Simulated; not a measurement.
# Na4O8N4, r2SCAN: a self-consistent calculation at fixed positions

Program: an electronic-structure code (development build), plane waves with its own PAW datasets. The cell is a known structure type with other elements put in, at an estimated volume. It was generated, and needn't be a real material.

## Input

Lengths are in Å, energies in eV and positions fractional. Keys for the starting density, mixing and convergence are left out.

```yaml
crystal:
  lattice:
    - [5.124638, 0.0, 0.0]
    - [0.0, 6.71665, 0.0]
    - [0.0, 0.0, 4.93822]
  atoms:
    - { symbol: Na, position: [0.5659, 0.8769, 0.0111] }
    - { symbol: Na, position: [0.4341, 0.1231, 0.5111] }
    - { symbol: Na, position: [0.9341, 0.3769, 0.5111] }
    - { symbol: Na, position: [0.0659, 0.6231, 0.0111] }
    - { symbol: O, position: [0.3847, 0.1649, 0.08] }
    - { symbol: O, position: [0.6153, 0.8351, 0.58] }
    - { symbol: O, position: [0.1153, 0.6649, 0.58] }
    - { symbol: O, position: [0.8847, 0.3351, 0.08] }
    - { symbol: O, position: [0.9636, 0.9136, 0.1584] }
    - { symbol: O, position: [0.0364, 0.0864, 0.6584] }
    - { symbol: O, position: [0.5364, 0.4136, 0.6584] }
    - { symbol: O, position: [0.4636, 0.5864, 0.1584] }
    - { symbol: "N", position: [0.0633, 0.126, 0.0] }
    - { symbol: "N", position: [0.9367, 0.874, 0.5] }
    - { symbol: "N", position: [0.4367, 0.626, 0.5] }
    - { symbol: "N", position: [0.5633, 0.374, 0.0] }
kpoints:
  mp_grid: { grid: [4, 3, 4], shift: [0.0, 0.5, 0.0] }
magnetization:
  spin_polarized: false
scf:
  occupations: { method: methfessel_paxton, width: 0.019 }
  lower_state_search: "off"
hamiltonian:
  pseudopotentials: { kind: paw }
  xc: r2scan
basis:
  ecutwfc: 500
```

## Result

- Free energy: -12013.8788 eV per cell, -750.8674 eV per atom (its zero depends on the PAW datasets)
- Energy extrapolated to zero smearing: -12013.8788 eV per cell
- Valence electrons: 104
- k-points at the start of the run: 18
- Spin: not polarised

Electrons near each atom are the smooth valence density's integral over a sphere (radii in Å: Na 1.40, O 0.95, N 1.02). The spheres may overlap, only waves up to 11 Å⁻¹ are summed, and the values aren't ionic charges.

| Atom | Electrons |
|---|---|
| Na 1 | 8.68 |
| Na 2 | 8.68 |
| Na 3 | 8.68 |
| Na 4 | 8.68 |
| O 5 | 5.56 |
| O 6 | 5.56 |
| O 7 | 5.56 |
| O 8 | 5.56 |
| O 9 | 5.56 |
| O 10 | 5.56 |
| O 11 | 5.56 |
| O 12 | 5.56 |
| N 13 | 4.46 |
| N 14 | 4.46 |
| N 15 | 4.46 |
| N 16 | 4.46 |

Long-wave Fourier components of the smooth valence density, as the integral over the cell of the density times exp(-iG·r), in electrons:

| h k l | d, Å | Re | Im |
|---|---|---|---|
| 1 1 0 | 4.074 | -0.57 | 0.00 |
| 1 -1 0 | 4.074 | -0.57 | 0.00 |
| 0 1 1 | 3.979 | 1.83 | 0.50 |
| 0 1 -1 | 3.979 | -1.83 | 0.50 |
| 0 2 0 | 3.358 | 0.19 | 0.00 |
| 1 1 1 | 3.143 | 0.59 | 1.01 |
| 1 1 -1 | 3.143 | -0.59 | 1.01 |
| 1 -1 1 | 3.143 | 0.59 | 1.01 |
| 1 -1 -1 | 3.143 | -0.59 | 1.01 |
| 1 2 0 | 2.809 | -28.2 | 0.00 |
| 1 -2 0 | 2.809 | 28.2 | 0.00 |
| 2 0 0 | 2.562 | 40.1 | 0.00 |
| 0 0 2 | 2.469 | 36.0 | -30.2 |
| 1 2 1 | 2.442 | 14.1 | -15.4 |

This state isn't known to be the ground state.
